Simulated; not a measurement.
# Hg3Cl3, r2SCAN: a self-consistent calculation at fixed positions

Program: an electronic-structure code (development build), plane waves with its own PAW datasets. The cell is a slab in vacuum. It was generated, and needn't be a real material.

## Input

Lengths are in Å, energies in eV and positions fractional. Keys for the starting density, mixing and convergence are left out.

```yaml
crystal:
  lattice:
    - [4.080912, 0.0, 0.0]
    - [0.019725, 4.125616, 0.0]
    - [0.0, 0.0, 23.34298]
  atoms:
    - { symbol: Hg, position: [0.053926, 0.978399, 0.123969] }
    - { symbol: Hg, position: [0.03556, 0.999614, 0.300817] }
    - { symbol: Hg, position: [0.042989, 0.969704, 0.472002] }
    - { symbol: Cl, position: [0.47536, 0.500869, 0.041384] }
    - { symbol: Cl, position: [0.556722, 0.469249, 0.214166] }
    - { symbol: Cl, position: [0.544294, 0.489215, 0.388626] }
kpoints:
  mp_grid: { grid: [5, 4, 1], shift: [0.0, 0.0, 0.0] }
magnetization:
  spin_polarized: false
scf:
  occupations: { method: fermi_dirac }
  lower_state_search: "off"
hamiltonian:
  pseudopotentials: { kind: paw }
  xc: r2scan
basis:
  ecutwfc: 500
```

## Result

- Free energy: -44733.1940 eV per cell, -7455.5323 eV per atom (its zero depends on the PAW datasets)
- Energy extrapolated to zero smearing: -44733.0854 eV per cell
- Valence electrons: 81
- k-points at the start of the run: 11
- Spin: not polarised

Electrons near each atom are the smooth valence density's integral over a sphere (radii in Å: Hg 1.40, Cl 1.28). The spheres may overlap, only waves up to 11 Å⁻¹ are summed, and the values aren't ionic charges.

| Atom | Electrons |
|---|---|
| Hg 1 | 18.22 |
| Hg 2 | 18.28 |
| Hg 3 | 18.39 |
| Cl 4 | 5.97 |
| Cl 5 | 6.02 |
| Cl 6 | 6.02 |

Long-wave Fourier components of the smooth valence density, as the integral over the cell of the density times exp(-iG·r), in electrons:

| h k l | d, Å | Re | Im |
|---|---|---|---|
| 0 0 1 | 23.343 | -8.66 | -49.2 |
| 0 0 2 | 11.671 | 3.84 | -0.67 |
| 0 0 3 | 7.781 | -9.82 | -16.9 |
| 0 0 4 | 5.836 | 2.10 | -4.19 |
| 0 0 5 | 4.669 | -27.0 | -6.59 |
| 0 1 0 | 4.126 | 30.8 | 3.75 |
| 1 0 0 | 4.081 | 29.8 | -10.2 |
| 0 1 1 | 4.063 | -9.99 | -19.8 |
| 0 1 -1 | 4.063 | -11.7 | 17.2 |
| 1 0 1 | 4.020 | -16.0 | -17.8 |
| 1 0 -1 | 4.020 | -5.83 | 18.0 |
| 0 0 6 | 3.890 | 8.52 | 28.4 |
| 0 1 2 | 3.890 | 2.27 | 2.37 |
| 0 1 -2 | 3.890 | 0.39 | 4.48 |

This state isn't known to be the ground state.
